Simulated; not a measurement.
# N2OsTiI2, a composed functional: a self-consistent calculation at fixed positions

Program: an electronic-structure code (development build), plane waves with its own PAW datasets. The cell is a crystal's, with a point defect. It was generated, and needn't be a real material.

## Input

Lengths are in Å, energies in eV and positions fractional. Keys for the starting density, mixing and convergence are left out.

```yaml
crystal:
  lattice:
    - [3.980531, -0.16754, -0.031473]
    - [-0.14943, 3.520332, 0.007228]
    - [-0.071515, 0.018414, 9.061562]
  atoms:
    - { symbol: "N", position: [0.011427, 0.950779, 0.965845] }
    - { symbol: "N", position: [0.499028, 0.501468, 0.027055] }
    - { symbol: Os, position: [0.999987, 0.448716, 0.090631] }
    - { symbol: Ti, position: [0.507572, 0.983074, 0.922399] }
    - { symbol: I, position: [0.026802, 0.009253, 0.309129] }
    - { symbol: I, position: [0.496794, 0.471148, 0.688603] }
kpoints:
  mp_grid: { grid: [5, 5, 2], shift: [0.0, 0.0, 0.0] }
magnetization:
  spin_polarized: false
scf:
  occupations: { method: fermi_dirac }
  lower_state_search: "off"
hamiltonian:
  pseudopotentials: { kind: paw }
  xc: { exchange: b88, correlation: none }
basis:
  ecutwfc: 420
```

## Result

- Free energy: -29446.4668 eV per cell, -4907.7445 eV per atom (its zero depends on the PAW datasets)
- Energy extrapolated to zero smearing: -29446.3851 eV per cell
- Valence electrons: 72
- k-points at the start of the run: 26
- Spin: not polarised

Electrons near each atom are the smooth valence density's integral over a sphere (radii in Å: N 1.02, Os 1.40, Ti 1.40, I 1.40). The spheres may overlap, only waves up to 11 Å⁻¹ are summed, and the values aren't ionic charges.

| Atom | Electrons |
|---|---|
| N 1 | 4.98 |
| N 2 | 5.03 |
| Os 3 | 15.09 |
| Ti 4 | 11.56 |
| I 5 | 15.20 |
| I 6 | 15.18 |

Long-wave Fourier components of the smooth valence density, as its integral over the cell times exp(-iG·r), in electrons:

| h k l | d, Å | Re | Im |
|---|---|---|---|
| 0 0 1 | 9.061 | 20.1 | -2.61 |
| 0 0 2 | 4.530 | -1.10 | -3.34 |
| 1 0 0 | 3.970 | 2.32 | -2.18 |
| 1 0 -1 | 3.657 | 3.57 | 30.5 |
| 1 0 1 | 3.615 | 0.11 | -28.6 |
| 0 1 0 | 3.511 | -1.88 | -3.98 |
| 0 1 1 | 3.277 | -2.23 | -9.86 |
| 0 1 -1 | 3.270 | -0.07 | 10.2 |
| 0 0 3 | 3.020 | 23.7 | -0.88 |
| 1 0 -2 | 3.009 | -1.35 | -0.76 |
| 1 0 2 | 2.963 | 0.25 | 3.43 |
| 0 1 2 | 2.779 | -4.23 | 29.9 |
| 0 1 -2 | 2.771 | 4.25 | -26.1 |
| 1 -1 0 | 2.747 | 10.2 | 0.02 |

This state isn't known to be the ground state.
